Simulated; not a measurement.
# IrRbF6, r2SCAN: a self-consistent calculation at fixed positions

Program: an electronic-structure code (development build), plane waves with its own PAW datasets. The cell is a crystal's, with a point defect. It was generated, and needn't be a real material.

## Input

Lengths are in Å, energies in eV and positions fractional. Keys for the starting density, mixing and convergence are left out.

```yaml
crystal:
  lattice:
    - [2.877216, 4.983891, -0.002681]
    - [-2.875205, 4.98273, -0.004067]
    - [0.001112, -0.003128, 4.614165]
  atoms:
    - { symbol: Ir, position: [0.022204, 0.998505, 0.514745] }
    - { symbol: Rb, position: [0.347015, 0.353953, 0.753571] }
    - { symbol: F, position: [0.175332, 0.135011, 0.250469] }
    - { symbol: F, position: [0.690132, 0.161426, 0.299008] }
    - { symbol: F, position: [0.131706, 0.694143, 0.266023] }
    - { symbol: F, position: [0.304168, 0.833352, 0.722791] }
    - { symbol: F, position: [0.843895, 0.849635, 0.715927] }
    - { symbol: F, position: [0.852615, 0.295078, 0.728114] }
kpoints:
  mp_grid: { grid: [4, 4, 4], shift: [0.0, 0.0, 0.0] }
magnetization:
  spin_polarized: false
scf:
  occupations: { method: fermi_dirac, width: 0.0897 }
  lower_state_search: "off"
hamiltonian:
  pseudopotentials: { kind: paw }
  xc: r2scan
basis:
  ecutwfc: 500
```

## Result

- Free energy: -20083.0637 eV per cell, -2510.3830 eV per atom (its zero depends on the PAW datasets)
- Energy extrapolated to zero smearing: -20082.9138 eV per cell
- Valence electrons: 68
- k-points at the start of the run: 36
- Spin: not polarised

Electrons near each atom are the smooth valence density's integral over a sphere (radii in Å: Ir 1.40, Rb 1.40, F 0.96). The spheres may overlap, only waves up to 11 Å⁻¹ are summed, and the values aren't ionic charges.

| Atom | Electrons |
|---|---|
| Ir 1 | 17.55 |
| Rb 2 | 7.49 |
| F 3 | 6.73 |
| F 4 | 6.73 |
| F 5 | 6.73 |
| F 6 | 6.89 |
| F 7 | 6.75 |
| F 8 | 6.82 |

Long-wave Fourier components of the smooth valence density, as the integral over the cell of the density times exp(-iG·r), in electrons:

| h k l | d, Å | Re | Im |
|---|---|---|---|
| 1 1 0 | 4.983 | 21.4 | 5.46 |
| 1 0 0 | 4.983 | 19.7 | -7.13 |
| 0 1 0 | 4.981 | 20.0 | -4.65 |
| 0 0 1 | 4.614 | -18.5 | 7.25 |
| 1 1 -1 | 3.388 | -15.7 | -1.08 |
| 0 1 -1 | 3.387 | -8.56 | 1.85 |
| 1 0 -1 | 3.386 | -7.03 | 1.03 |
| 1 0 1 | 3.385 | -15.2 | -2.07 |
| 1 1 1 | 3.383 | -9.22 | 0.65 |
| 0 1 1 | 3.383 | -16.2 | -2.44 |
| 2 1 0 | 2.877 | 2.53 | -2.03 |
| 1 2 0 | 2.876 | 2.97 | -3.51 |
| 1 -1 0 | 2.876 | 3.18 | -2.52 |
| 2 2 0 | 2.492 | -8.47 | -4.49 |

This state isn't known to be the ground state.
